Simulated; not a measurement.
# CClH3, PBE: a self-consistent calculation at fixed positions

Program: an electronic-structure code (development build), plane waves with its own PAW datasets. The system is an isolated atom, molecule or cluster in a periodic box.

## Input

Lengths are in Å, energies in eV and positions fractional. Keys for the starting density, mixing and convergence are left out.

```yaml
crystal:
  lattice:
    - [11.951191, 0.0, 0.0]
    - [0.0, 12.167272, 0.0]
    - [0.0, 0.0, 12.643465]
  atoms:
    - { symbol: C, position: [0.497060921, 0.492492927, 0.53262685] }
    - { symbol: Cl, position: [0.54753039, 0.436640746, 0.415211647] }
    - { symbol: H, position: [0.439262826, 0.568538145, 0.520930543] }
    - { symbol: H, position: [0.442378141, 0.431461855, 0.571520001] }
    - { symbol: H, position: [0.560737174, 0.517929768, 0.584788353] }
kpoints:
  mp_grid: { grid: [1, 1, 1], shift: [0.0, 0.0, 0.0] }
magnetization:
  spin_polarized: false
scf:
  occupations: { method: fermi_dirac }
  lower_state_search: "off"
hamiltonian:
  pseudopotentials: { kind: paw }
  xc: pbe
total_charge: 1
basis:
  ecutwfc: 420
```

## Result

- Free energy: -1369.8553 eV per cell, -273.9711 eV per atom (its zero depends on the PAW datasets)
- Energy extrapolated to zero smearing: -1369.7450 eV per cell
- Valence electrons: 13
- k-points at the start of the run: 1
- Spin: not polarised

Electrons near each atom are the smooth valence density's integral over a sphere (radii in Å: C 1.06, Cl 1.28, H 0.66). The spheres may overlap, only waves up to 11 Å⁻¹ are summed, and the values aren't ionic charges.

| Atom | Electrons |
|---|---|
| C 1 | 4.43 |
| Cl 2 | 6.06 |
| H 3 | 0.73 |
| H 4 | 0.81 |
| H 5 | 0.88 |

Long-wave Fourier components of the smooth valence density, as its integral over the cell times exp(-iG·r), in electrons:

| h k l | d, Å | Re | Im |
|---|---|---|---|
| 0 0 1 | 12.643 | -11.5 | -1.53 |
| 0 1 0 | 12.167 | -11.9 | -2.52 |
| 1 0 0 | 11.951 | -12.1 | 1.49 |
| 0 1 1 | 8.767 | 9.45 | 3.34 |
| 0 1 -1 | 8.767 | 11.6 | 0.84 |
| 1 0 1 | 8.685 | 11.6 | 0.18 |
| 1 0 -1 | 8.685 | 9.78 | -2.54 |
| 1 1 0 | 8.526 | 11.7 | 0.99 |
| 1 -1 0 | 8.526 | 10.5 | -3.65 |
| 1 1 1 | 7.069 | -10.2 | -2.34 |
| 1 1 -1 | 7.069 | -10.6 | 0.60 |
| 1 -1 1 | 7.069 | -11.1 | 2.25 |
| 1 -1 -1 | 7.069 | -7.50 | 3.72 |
| 0 0 2 | 6.322 | 7.61 | 2.04 |

This state isn't known to be the ground state.
